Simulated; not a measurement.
# PbVO3, r2SCAN with spin-orbit coupling: a self-consistent calculation at fixed positions

Program: an electronic-structure code (development build), plane waves with its own PAW datasets. The cell is a known structure type with other elements put in, at an estimated volume. It was generated, and needn't be a real material.

## Input

Lengths are in Å, energies in eV and positions fractional. Keys for the starting density, mixing and convergence are left out.

```yaml
crystal:
  lattice:
    - [3.964988, 0.0, 0.0]
    - [0.0, 3.964988, 0.0]
    - [0.0, 0.0, 4.044239]
  atoms:
    - { symbol: Pb, position: [0.0, 0.0, 0.0] }
    - { symbol: V, position: [0.5, 0.5, 0.523], spin: 2, spin_axis: [-0.23649, -0.95055, 0.20131] }
    - { symbol: O, position: [0.5, 0.5, 0.066] }
    - { symbol: O, position: [0.5, 0.0, 0.567] }
    - { symbol: O, position: [0.0, 0.5, 0.567] }
kpoints:
  mp_grid: { grid: [5, 5, 5], shift: [0.5, 0.5, 0.5] }
magnetization:
  noncollinear: true
  spin_orbit: true
scf:
  occupations: { method: fermi_dirac, width: 0.0244 }
hamiltonian:
  pseudopotentials: { kind: paw_fr }
  xc: r2scan
basis:
  ecutwfc: 500
```

## Result

- Free energy: -16511.3987 eV per cell, -3302.2797 eV per atom (its zero depends on the PAW datasets)
- Energy extrapolated to zero smearing: -16511.3973 eV per cell
- Valence electrons: 45
- k-points at the start of the run: 125
- Spin: spinor wavefunctions
- Total spin moment of the cell: about (-0.2, -0.9, 0.2) μB

Electrons near each atom are the smooth valence density's integral over a sphere (radii in Å: Pb 1.40, V 1.40, O 0.95). The spheres may overlap, only waves up to 11 Å⁻¹ are summed, and the values aren't ionic charges. The spin moments are the program's own, under a smooth weight round each atom that overlaps its neighbours', so an atom can show some of a neighbour's spin and they needn't add up to the total.

| Atom | Electrons | Spin moment (x, y, z), μB |
|---|---|---|
| Pb 1 | 11.76 | 0.00, 0.00, 0.00 |
| V 2 | 12.87 | -0.23, -0.93, 0.20 |
| O 3 | 5.67 | 0.00, -0.01, 0.00 |
| O 4 | 5.68 | -0.02, -0.07, 0.01 |
| O 5 | 5.68 | -0.02, -0.07, 0.01 |

Long-wave Fourier components of the smooth valence density, as its integral over the cell times exp(-iG·r), in electrons:

| h k l | d, Å | Re | Im |
|---|---|---|---|
| 0 0 1 | 4.044 | -4.88 | 3.50 |
| 0 1 0 | 3.965 | -5.35 | 0.00 |
| 1 0 0 | 3.965 | -5.35 | 0.00 |
| 0 1 1 | 2.831 | 10.8 | 0.62 |
| 0 1 -1 | 2.831 | 10.8 | -0.62 |
| 1 0 1 | 2.831 | 10.8 | 0.62 |
| 1 0 -1 | 2.831 | 10.8 | -0.62 |
| 1 1 0 | 2.804 | 10.4 | 0.00 |
| 1 -1 0 | 2.804 | 10.4 | 0.00 |
| 1 1 1 | 2.304 | 8.79 | -3.51 |
| 1 1 -1 | 2.304 | 8.79 | 3.51 |
| 1 -1 1 | 2.304 | 8.79 | -3.51 |
| 1 -1 -1 | 2.304 | 8.79 | 3.51 |
| 0 0 2 | 2.022 | 16.1 | -8.53 |

This state isn't known to be the ground state.
